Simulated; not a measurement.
# Se2Na2Te2, PBE: a self-consistent calculation at fixed positions

Program: an electronic-structure code (development build), plane waves with its own PAW datasets. The cell is a known structure type with other elements put in, at an estimated volume. It was generated, and needn't be a real material.

## Input

Lengths are in Å, energies in eV and positions fractional. Keys for the starting density, mixing and convergence are left out.

```yaml
crystal:
  lattice:
    - [4.449211, 0.0, 0.0]
    - [0.0, 4.449211, 0.0]
    - [0.0, 0.0, 7.400882]
  atoms:
    - { symbol: Se, position: [0.25, 0.25, 0.723] }
    - { symbol: Se, position: [0.75, 0.75, 0.277] }
    - { symbol: Na, position: [0.25, 0.25, 0.151] }
    - { symbol: Na, position: [0.75, 0.75, 0.849] }
    - { symbol: Te, position: [0.75, 0.25, 0.5] }
    - { symbol: Te, position: [0.25, 0.75, 0.5] }
kpoints:
  mp_grid: { grid: [4, 4, 3], shift: [0.0, 0.0, 0.0] }
magnetization:
  spin_polarized: false
scf:
  occupations: { method: fermi_dirac, width: 0.0318 }
  lower_state_search: "off"
hamiltonian:
  pseudopotentials: { kind: paw }
  xc: pbe
basis:
  ecutwfc: 420
```

## Result

- Free energy: -27868.8585 eV per cell, -4644.8097 eV per atom (its zero depends on the PAW datasets)
- Energy extrapolated to zero smearing: -27868.8406 eV per cell
- Valence electrons: 82
- k-points at the start of the run: 12
- Spin: not polarised

Electrons near each atom are the smooth valence density's integral over a sphere (radii in Å: Se 1.40, Na 1.40, Te 1.40). The spheres may overlap, only waves up to 11 Å⁻¹ are summed, and the values aren't ionic charges.

| Atom | Electrons |
|---|---|
| Se 1 | 15.08 |
| Se 2 | 15.08 |
| Na 3 | 8.23 |
| Na 4 | 8.23 |
| Te 5 | 14.09 |
| Te 6 | 14.09 |

Long-wave Fourier components of the smooth valence density, as its integral over the cell times exp(-iG·r), in electrons:

| h k l | d, Å | Re | Im |
|---|---|---|---|
| 0 0 1 | 7.401 | -24.1 | 0.00 |
| 0 1 1 | 3.813 | 12.8 | 0.00 |
| 0 1 -1 | 3.813 | -12.8 | 0.00 |
| 1 0 1 | 3.813 | 12.8 | 0.00 |
| 1 0 -1 | 3.813 | -12.8 | 0.00 |
| 0 0 2 | 3.700 | -5.85 | 0.00 |
| 1 1 0 | 3.146 | -16.6 | 0.00 |
| 1 -1 0 | 3.146 | 16.6 | 0.00 |
| 1 1 1 | 2.895 | -22.1 | 0.00 |
| 1 1 -1 | 2.895 | -22.1 | 0.00 |
| 1 -1 1 | 2.895 | 22.1 | 0.00 |
| 1 -1 -1 | 2.895 | 22.1 | 0.00 |
| 0 1 2 | 2.845 | -19.2 | 0.00 |
| 0 1 -2 | 2.845 | 19.2 | 0.00 |

This state isn't known to be the ground state.
